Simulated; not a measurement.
# Sr2Ni2O4, r2SCAN +U: a self-consistent calculation at fixed positions

Program: an electronic-structure code (development build), plane waves with its own PAW datasets. The cell is strained, with displaced atoms. It was generated, and needn't be a real material.

## Input

Lengths are in Å, energies in eV and positions fractional. Keys for the starting density, mixing and convergence are left out.

```yaml
crystal:
  lattice:
    - [3.574234, -0.038673, -0.02712]
    - [1.875467, -8.238886, 0.004691]
    - [0.029649, 0.008734, -3.623045]
  atoms:
    - { symbol: Sr, position: [0.324906, 0.340455, 0.800538], spin: 0.0 }
    - { symbol: Sr, position: [0.616756, 0.678791, 0.272936], spin: 0.0 }
    - { symbol: Ni, position: [0.002313, 0.899, 0.72768], spin: 2.0 }
    - { symbol: Ni, position: [0.980616, 0.114185, 0.251615], spin: -2.0 }
    - { symbol: O, position: [0.968225, 0.119877, 0.710619], spin: 0.0 }
    - { symbol: O, position: [0.018788, 0.875178, 0.260832], spin: 0.0 }
    - { symbol: O, position: [0.166328, 0.655279, 0.788016], spin: 0.0 }
    - { symbol: O, position: [0.773057, 0.383909, 0.215242], spin: 0.0 }
kpoints:
  mp_grid: { grid: [5, 3, 5], shift: [0.5, 0.0, 0.5] }
magnetization:
  spin_polarized: true
scf:
  occupations: { method: fermi_dirac }
hamiltonian:
  pseudopotentials: { kind: paw }
  xc: r2scan
  hubbard:
    projectors: all-electron-ortho-atomic
    sites: [{ species: Ni, l: d, u: 5.38, j: 0.7 }]
basis:
  ecutwfc: 500
```

## Result

- Free energy: -21076.1999 eV per cell, -2634.5250 eV per atom (its zero depends on the PAW datasets)
- Energy extrapolated to zero smearing: -21076.1999 eV per cell
- Valence electrons: 80
- k-points at the start of the run: 38
- Spin: collinear
- Total spin moment of the cell: about -2.0 μB

Electrons near each atom are the smooth valence density's integral over a sphere (radii in Å: Sr 1.40, Ni 1.38, O 0.95). The spheres may overlap, only waves up to 11 Å⁻¹ are summed, and the values aren't ionic charges. The spin moments are the program's own, from other spheres that don't overlap.

| Atom | Electrons | Spin moment, μB |
|---|---|---|
| Sr 1 | 8.22 | 0.00 |
| Sr 2 | 8.27 | -0.01 |
| Ni 3 | 18.75 | -0.02 |
| Ni 4 | 18.36 | -1.54 |
| O 5 | 5.94 | -0.11 |
| O 6 | 5.89 | -0.07 |
| O 7 | 5.69 | 0.03 |
| O 8 | 5.70 | -0.07 |

Long-wave Fourier components of the smooth valence density, as its integral over the cell times exp(-iG·r), in electrons:

| h k l | d, Å | Re | Im |
|---|---|---|---|
| 0 1 0 | 8.218 | 18.8 | 0.59 |
| 0 2 0 | 4.109 | -1.17 | 0.79 |
| 0 0 1 | 3.623 | -0.52 | -0.51 |
| 1 1 0 | 3.507 | 32.3 | 0.51 |
| 1 0 0 | 3.476 | 34.9 | 1.39 |
| 0 1 -1 | 3.321 | 4.26 | -3.47 |
| 0 1 1 | 3.309 | -13.9 | -1.14 |
| 1 2 0 | 3.023 | 9.69 | 1.02 |
| 1 -1 0 | 2.964 | 25.8 | 1.59 |
| 0 3 0 | 2.739 | -1.92 | -2.75 |
| 0 2 -1 | 2.724 | 14.1 | -0.42 |
| 0 2 1 | 2.711 | -16.2 | 2.00 |
| 1 1 1 | 2.538 | -25.0 | -0.28 |
| 1 0 1 | 2.529 | 10.7 | 0.87 |

A later search on this cell and these settings reached a state 1.1 meV per atom lower, so the state above isn't the ground state.
